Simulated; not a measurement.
# W2O4Na2, r2SCAN: a self-consistent calculation at fixed positions

Program: an electronic-structure code (development build), plane waves with its own PAW datasets. The cell is a known structure type with other elements put in, at an estimated volume. It was generated, and needn't be a real material.

## Input

Lengths are in Å, energies in eV and positions fractional. Keys for the starting density, mixing and convergence are left out.

```yaml
crystal:
  lattice:
    - [2.91391662, 0.0, 0.0]
    - [-1.45695831, 2.52353009, 0.0]
    - [0.0, 0.0, 11.4850699]
  atoms:
    - { symbol: W, position: [0.6667, 0.3333, 0.25] }
    - { symbol: W, position: [0.3334, 0.6667, 0.75] }
    - { symbol: O, position: [0.3333, 0.6667, 0.1418] }
    - { symbol: O, position: [0.6666, 0.3333, 0.6418] }
    - { symbol: O, position: [0.3333, 0.6667, 0.3582] }
    - { symbol: O, position: [0.6667, 0.3334, 0.8582] }
    - { symbol: Na, position: [0.0, 0.0, 0.0] }
    - { symbol: Na, position: [0.0, 0.0, 0.5] }
kpoints:
  mp_grid: { grid: [7, 7, 2], shift: [0.0, 0.0, 0.0] }
magnetization:
  spin_polarized: false
scf:
  occupations: { method: fermi_dirac, width: 0.0776 }
  lower_state_search: "off"
hamiltonian:
  pseudopotentials: { kind: paw }
  xc: r2scan
basis:
  ecutwfc: 500
```

## Result

- Free energy: -26047.7798 eV per cell, -3255.9725 eV per atom (its zero depends on the PAW datasets)
- Energy extrapolated to zero smearing: -26047.7381 eV per cell
- Valence electrons: 70
- k-points at the start of the run: 50
- Spin: not polarised

Electrons near each atom are the smooth valence density's integral over a sphere (radii in Å: W 1.40, O 0.95, Na 1.40). The spheres may overlap, only waves up to 11 Å⁻¹ are summed, and the values aren't ionic charges.

| Atom | Electrons |
|---|---|
| W 1 | 12.93 |
| W 2 | 12.93 |
| O 3 | 5.83 |
| O 4 | 5.83 |
| O 5 | 5.83 |
| O 6 | 5.83 |
| Na 7 | 8.58 |
| Na 8 | 8.58 |

Long-wave Fourier components of the smooth valence density, as its integral over the cell times exp(-iG·r), in electrons:

| h k l | d, Å | Re | Im |
|---|---|---|---|
| 0 0 2 | 5.742 | -11.5 | 0.00 |
| 0 0 4 | 2.871 | 11.3 | 0.00 |
| 0 1 0 | 2.523 | -1.30 | 0.00 |
| 1 0 0 | 2.523 | -1.30 | 0.00 |
| 1 -1 0 | 2.523 | -1.31 | 0.00 |
| 0 1 1 | 2.465 | 0.57 | 0.00 |
| 0 1 -1 | 2.465 | -0.57 | 0.00 |
| 1 0 1 | 2.465 | -0.57 | 0.00 |
| 1 0 -1 | 2.465 | 0.57 | 0.01 |
| 1 -1 1 | 2.465 | 0.57 | 0.01 |
| 1 -1 -1 | 2.465 | -0.57 | -0.01 |
| 0 1 2 | 2.310 | 18.2 | 0.00 |
| 0 1 -2 | 2.310 | 18.2 | 0.00 |
| 1 0 2 | 2.310 | 18.2 | 0.00 |

This state isn't known to be the ground state.
